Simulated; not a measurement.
# LuC, a composed functional: a self-consistent calculation at fixed positions

Program: an electronic-structure code (development build), plane waves with its own PAW datasets. The cell is a known structure type with other elements put in, then strained and with its atoms displaced. It was generated, and needn't be a real material.

## Input

Lengths are in Å, energies in eV and positions fractional. Keys for the starting density, mixing and convergence are left out.

```yaml
crystal:
  lattice:
    - [-0.027469, 2.493624, 2.413723]
    - [2.463382, -0.00461, 2.390865]
    - [2.520831, 2.528215, -0.062059]
  atoms:
    - { symbol: Lu, position: [0.011014, 0.984876, 0.005064] }
    - { symbol: C, position: [0.502187, 0.501143, 0.494733] }
kpoints:
  mp_grid: { grid: [6, 6, 6], shift: [0.5, 0.0, 0.5] }
magnetization:
  spin_polarized: false
scf:
  occupations: { method: fermi_dirac }
  lower_state_search: "off"
hamiltonian:
  pseudopotentials: { kind: paw }
  xc: { exchange: r2scan, correlation: pbesol }
basis:
  ecutwfc: 500
```

## Result

- Free energy: -15008.6169 eV per cell, -7504.3084 eV per atom (its zero depends on the PAW datasets)
- Energy extrapolated to zero smearing: -15008.5955 eV per cell
- Valence electrons: 29
- k-points at the start of the run: 108
- Spin: not polarised

Electrons near each atom are the smooth valence density's integral over a sphere (radii in Å: Lu 1.40, C 1.06). The spheres may overlap, only waves up to 11 Å⁻¹ are summed, and the values aren't ionic charges.

| Atom | Electrons |
|---|---|
| Lu 1 | 23.01 |
| C 2 | 3.65 |

Long-wave Fourier components of the smooth valence density, as its integral over the cell times exp(-iG·r), in electrons:

| h k l | d, Å | Re | Im |
|---|---|---|---|
| 0 0 1 | 2.927 | 14.6 | -0.62 |
| 1 0 0 | 2.874 | 14.4 | -1.13 |
| 0 1 0 | 2.838 | 14.3 | 1.60 |
| 1 1 1 | 2.830 | 14.3 | -0.13 |
| 1 0 1 | 2.513 | 17.2 | -1.50 |
| 0 1 1 | 2.505 | 17.2 | 1.01 |
| 1 1 0 | 2.432 | 16.7 | 0.34 |
| 1 1 2 | 1.784 | 11.8 | -0.38 |
| 1 0 -1 | 1.775 | 11.7 | -0.45 |
| 1 -1 0 | 1.764 | 11.5 | -1.78 |
| 0 1 -1 | 1.761 | 11.5 | 1.34 |
| 2 1 1 | 1.734 | 11.3 | -0.80 |
| 1 2 1 | 1.716 | 11.1 | 0.93 |
| 0 1 2 | 1.528 | 8.46 | 0.26 |

This state isn't known to be the ground state.
